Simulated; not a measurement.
# Ba2Al2Ge2H2, BLYP: a self-consistent calculation at fixed positions

Program: an electronic-structure code (development build), plane waves with its own PAW datasets. The cell is a known structure type with other elements put in, at an estimated volume, with no exact symmetry. It was generated, and needn't be a real material.

## Input

Lengths are in Å, energies in eV and positions fractional. Keys for the starting density, mixing and convergence are left out.

```yaml
crystal:
  lattice:
    - [2.10718781, 3.65051004, -4.9784495]
    - [-2.23008907, 3.89197943, 0.12300403]
    - [2.01544463, 3.93856639, 5.14803651]
  atoms:
    - { symbol: Ba, position: [0.006864, 0.991273, 0.996866] }
    - { symbol: Ba, position: [0.512523, 0.971218, 0.519015] }
    - { symbol: Al, position: [0.064726, 0.6748, 0.601715] }
    - { symbol: Al, position: [0.57512, 0.667994, 0.109378] }
    - { symbol: Ge, position: [0.430899, 0.371532, 0.881852] }
    - { symbol: Ge, position: [0.944922, 0.315897, 0.398047] }
    - { symbol: H, position: [0.391716, 0.658735, 0.271926] }
    - { symbol: H, position: [0.894173, 0.652497, 0.772214] }
kpoints:
  mp_grid: { grid: [3, 5, 3], shift: [0.5, 0.0, 0.0] }
magnetization:
  spin_polarized: false
scf:
  occupations: { method: gaussian, width: 0.0335 }
hamiltonian:
  pseudopotentials: { kind: paw }
  xc: blyp
basis:
  ecutwfc: 420
```

## Result

- Free energy: -21663.9768 eV per cell, -2707.9971 eV per atom (its zero depends on the PAW datasets)
- Energy extrapolated to zero smearing: -21663.9768 eV per cell
- Valence electrons: 56
- k-points at the start of the run: 23
- Spin: not polarised

Electrons near each atom are the smooth valence density's integral over a sphere (radii in Å: Ba 1.40, Al 1.40, Ge 1.40, H 0.66). The spheres may overlap, only waves up to 11 Å⁻¹ are summed, and the values aren't ionic charges.

| Atom | Electrons |
|---|---|
| Ba 1 | 7.42 |
| Ba 2 | 7.43 |
| Al 3 | 2.27 |
| Al 4 | 2.17 |
| Ge 5 | 13.11 |
| Ge 6 | 13.13 |
| H 7 | 0.71 |
| H 8 | 0.72 |

Long-wave Fourier components of the smooth valence density, as its integral over the cell times exp(-iG·r), in electrons:

| h k l | d, Å | Re | Im |
|---|---|---|---|
| 0 0 1 | 5.981 | -0.83 | 1.94 |
| 1 0 0 | 5.911 | 0.48 | -0.68 |
| 1 0 -1 | 5.057 | -12.1 | 5.05 |
| 0 1 1 | 4.185 | -2.82 | -0.25 |
| 1 1 0 | 4.013 | 2.89 | -1.08 |
| 1 1 1 | 3.836 | -2.56 | 16.3 |
| 0 1 0 | 3.815 | -4.38 | -13.7 |
| 1 0 1 | 3.675 | -2.66 | -17.0 |
| 0 1 2 | 3.140 | 23.2 | -14.6 |
| 1 -1 -1 | 3.108 | 11.6 | -19.0 |
| 1 0 -2 | 3.079 | 0.99 | -0.24 |
| 2 0 -1 | 3.050 | -0.10 | 0.40 |
| 0 0 2 | 2.990 | 9.06 | 17.8 |
| 1 1 -1 | 2.986 | 22.5 | 13.5 |

This state isn't known to be the ground state.
